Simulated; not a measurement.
# Zn8Eu6, PBE: a self-consistent calculation at fixed positions

Program: an electronic-structure code (development build), plane waves with its own PAW datasets. The cell is a known structure type with other elements put in, then strained and with its atoms displaced. It was generated, and needn't be a real material.

## Input

Lengths are in Å, energies in eV and positions fractional. Keys for the starting density, mixing and convergence are left out.

```yaml
crystal:
  lattice:
    - [-4.201102, 4.380531, 4.172975]
    - [4.318265, -4.367149, 4.276755]
    - [4.144702, 4.310748, -4.159593]
  atoms:
    - { symbol: Zn, position: [0.17487, 0.165545, 0.164261] }
    - { symbol: Zn, position: [0.855031, 0.53411, 0.000485] }
    - { symbol: Zn, position: [0.518888, 0.014975, 0.31454] }
    - { symbol: Zn, position: [0.999223, 0.83762, 0.498704] }
    - { symbol: Zn, position: [0.331294, 0.52255, 0.98181] }
    - { symbol: Zn, position: [0.650606, 0.669049, 0.669434] }
    - { symbol: Zn, position: [0.952239, 0.308547, 0.483314] }
    - { symbol: Zn, position: [0.517801, 0.015862, 0.874906] }
    - { symbol: Eu, position: [0.24818, 0.633297, 0.397809] }
    - { symbol: Eu, position: [0.35792, 0.253254, 0.609768] }
    - { symbol: Eu, position: [0.735738, 0.898704, 0.154707] }
    - { symbol: Eu, position: [0.119595, 0.79577, 0.900698] }
    - { symbol: Eu, position: [0.610547, 0.362566, 0.255437] }
    - { symbol: Eu, position: [0.876463, 0.123272, 0.735182] }
kpoints:
  mp_grid: { grid: [3, 3, 3], shift: [0.0, 0.5, 0.0] }
magnetization:
  spin_polarized: false
scf:
  occupations: { method: fermi_dirac }
  lower_state_search: "off"
hamiltonian:
  pseudopotentials: { kind: paw }
  xc: pbe
basis:
  ecutwfc: 420
```

## Result

- Free energy: -79111.4586 eV per cell, -5650.8185 eV per atom (its zero depends on the PAW datasets)
- Energy extrapolated to zero smearing: -79108.9988 eV per cell
- Valence electrons: 198
- k-points at the start of the run: 14
- Spin: not polarised

Electrons near each atom are the smooth valence density's integral over a sphere (radii in Å: Zn 1.40, Eu 1.40). The spheres may overlap, only waves up to 11 Å⁻¹ are summed, and the values aren't ionic charges.

| Atom | Electrons |
|---|---|
| Zn 1 | 11.41 |
| Zn 2 | 11.23 |
| Zn 3 | 11.57 |
| Zn 4 | 11.33 |
| Zn 5 | 11.24 |
| Zn 6 | 11.31 |
| Zn 7 | 11.42 |
| Zn 8 | 11.30 |
| Eu 9 | 14.77 |
| Eu 10 | 14.79 |
| Eu 11 | 14.98 |
| Eu 12 | 14.88 |
| Eu 13 | 14.88 |
| Eu 14 | 14.85 |

Long-wave Fourier components of the smooth valence density, as its integral over the cell times exp(-iG·r), in electrons:

| h k l | d, Å | Re | Im |
|---|---|---|---|
| 1 -1 0 | 6.103 | 0.27 | 0.79 |
| 1 0 0 | 6.068 | -0.83 | 2.24 |
| 0 1 0 | 6.062 | 8.98 | -1.38 |
| 0 1 -1 | 6.047 | 6.88 | 9.32 |
| 0 0 1 | 6.022 | -0.94 | -5.18 |
| 1 0 -1 | 5.896 | -4.54 | -7.28 |
| 1 -1 1 | 4.345 | -5.23 | 2.19 |
| 1 -1 -1 | 4.230 | -2.24 | -11.0 |
| 1 1 -1 | 4.224 | -12.6 | -4.42 |
| 1 -2 1 | 3.544 | 4.75 | -19.2 |
| 1 0 1 | 3.520 | -4.57 | 12.9 |
| 2 -1 0 | 3.518 | -1.35 | 1.21 |
| 1 -2 0 | 3.514 | -7.99 | 12.9 |
| 0 2 -1 | 3.502 | 13.9 | 11.0 |

This state isn't known to be the ground state.
